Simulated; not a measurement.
# La4I4Bi8O16, r2SCAN: a self-consistent calculation at fixed positions

Program: an electronic-structure code (development build), plane waves with its own PAW datasets. The cell is a crystal's, with a point defect. It was generated, and needn't be a real material. It carries a charge of -1 e.

## Input

Lengths are in Å, energies in eV and positions fractional. Keys for the starting density, mixing and convergence are left out.

```yaml
crystal:
  lattice:
    - [7.975273, 4.185879, 0.078535]
    - [0.082902, 8.205954, 0.004293]
    - [0.092178, 0.00518, 9.787751]
  atoms:
    - { symbol: La, position: [0.001658, 0.998689, 0.998276] }
    - { symbol: La, position: [0.9957, 0.501193, 0.000425] }
    - { symbol: La, position: [0.496565, 0.248974, 0.995806] }
    - { symbol: La, position: [0.501703, 0.75081, 0.999468] }
    - { symbol: I, position: [0.248721, 0.124425, 0.733772] }
    - { symbol: Bi, position: [0.249306, 0.62286, 0.734153] }
    - { symbol: Bi, position: [0.751941, 0.36907, 0.73564] }
    - { symbol: Bi, position: [0.754716, 0.871746, 0.732464] }
    - { symbol: Bi, position: [0.252461, 0.12354, 0.267221] }
    - { symbol: Bi, position: [0.256763, 0.621372, 0.266994] }
    - { symbol: Bi, position: [0.751894, 0.374233, 0.259677] }
    - { symbol: Bi, position: [0.747991, 0.881475, 0.268316] }
    - { symbol: O, position: [0.246052, 0.380487, 0.849304] }
    - { symbol: O, position: [0.25037, 0.875228, 0.845479] }
    - { symbol: O, position: [0.748849, 0.127755, 0.842005] }
    - { symbol: O, position: [0.754651, 0.625927, 0.850215] }
    - { symbol: O, position: [0.00331, 0.246144, 0.846834] }
    - { symbol: O, position: [0.001725, 0.748595, 0.847521] }
    - { symbol: O, position: [0.500367, 0.002246, 0.844814] }
    - { symbol: O, position: [0.499828, 0.50561, 0.844923] }
    - { symbol: O, position: [0.251365, 0.373691, 0.153217] }
    - { symbol: O, position: [0.247963, 0.874406, 0.151565] }
    - { symbol: O, position: [0.74085, 0.126875, 0.153497] }
    - { symbol: O, position: [0.744861, 0.630594, 0.150144] }
    - { symbol: O, position: [0.997944, 0.247983, 0.148644] }
    - { symbol: O, position: [0.999286, 0.751024, 0.15304] }
    - { symbol: O, position: [0.504521, 0.997742, 0.151769] }
    - { symbol: O, position: [0.501974, 0.499634, 0.15251] }
    - { symbol: I, position: [0.999832, 0.001036, 0.49594] }
    - { symbol: I, position: [0.00351, 0.501448, 0.500329] }
    - { symbol: Bi, position: [0.497779, 0.250755, 0.496905] }
    - { symbol: I, position: [0.494452, 0.751077, 0.498946] }
kpoints:
  mp_grid: { grid: [3, 3, 2], shift: [0.5, 0.0, 0.5] }
magnetization:
  spin_polarized: false
scf:
  occupations: { method: fermi_dirac }
  lower_state_search: "off"
hamiltonian:
  pseudopotentials: { kind: paw }
  xc: r2scan
total_charge: -1
basis:
  ecutwfc: 500
```

## Result

- Free energy: -163561.7612 eV per cell, -5111.3050 eV per atom (its zero depends on the PAW datasets)
- Energy extrapolated to zero smearing: -163561.6184 eV per cell
- Valence electrons: 329
- k-points at the start of the run: 9
- Spin: not polarised

Electrons near each atom are the smooth valence density's integral over a sphere (radii in Å: La 1.40, I 1.40, Bi 1.40, O 0.95). The spheres may overlap, only waves up to 11 Å⁻¹ are summed, and the values aren't ionic charges.

| Atom | Electrons |
|---|---|
| La 1 | 8.20 |
| La 2 | 8.22 |
| La 3 | 8.20 |
| La 4 | 8.21 |
| I 5 | 14.84 |
| Bi 6 | 12.65 |
| Bi 7 | 12.64 |
| Bi 8 | 12.63 |
| Bi 9 | 12.59 |
| Bi 10 | 12.61 |
| Bi 11 | 12.65 |
| Bi 12 | 12.63 |
| O 13 | 5.66 |
| O 14 | 5.64 |
| O 15 | 5.69 |
| O 16 | 5.68 |
| O 17 | 5.65 |
| O 18 | 5.70 |
| O 19 | 5.65 |
| O 20 | 5.69 |
| O 21 | 5.67 |
| O 22 | 5.68 |
| O 23 | 5.68 |
| O 24 | 5.68 |
| O 25 | 5.69 |
| O 26 | 5.67 |
| O 27 | 5.69 |
| O 28 | 5.70 |
| I 29 | 15.13 |
| I 30 | 15.13 |
| Bi 31 | 12.83 |
| I 32 | 15.13 |

Long-wave Fourier components of the smooth valence density, as the integral over the cell of the density times exp(-iG·r), in electrons:

| h k l | d, Å | Re | Im |
|---|---|---|---|
| 0 0 1 | 9.786 | 19.7 | 1.98 |
| 1 0 0 | 7.931 | 1.78 | -3.01 |
| 1 1 0 | 7.349 | -1.05 | -2.61 |
| 0 1 0 | 7.227 | 2.14 | 0.37 |
| 1 0 1 | 6.220 | 0.52 | 3.58 |
| 1 0 -1 | 6.105 | -4.57 | 0.06 |
| 1 1 1 | 5.904 | 1.30 | -0.81 |
| 1 1 -1 | 5.850 | -1.74 | 2.78 |
| 0 1 -1 | 5.836 | -2.34 | -3.03 |
| 0 1 1 | 5.792 | 0.29 | -1.13 |
| 0 0 2 | 4.893 | -39.0 | 0.65 |
| 2 1 0 | 4.487 | -2.55 | 3.43 |
| 1 -1 0 | 4.404 | 1.21 | 1.57 |
| 1 0 2 | 4.200 | 3.69 | 1.19 |

This state isn't known to be the ground state.
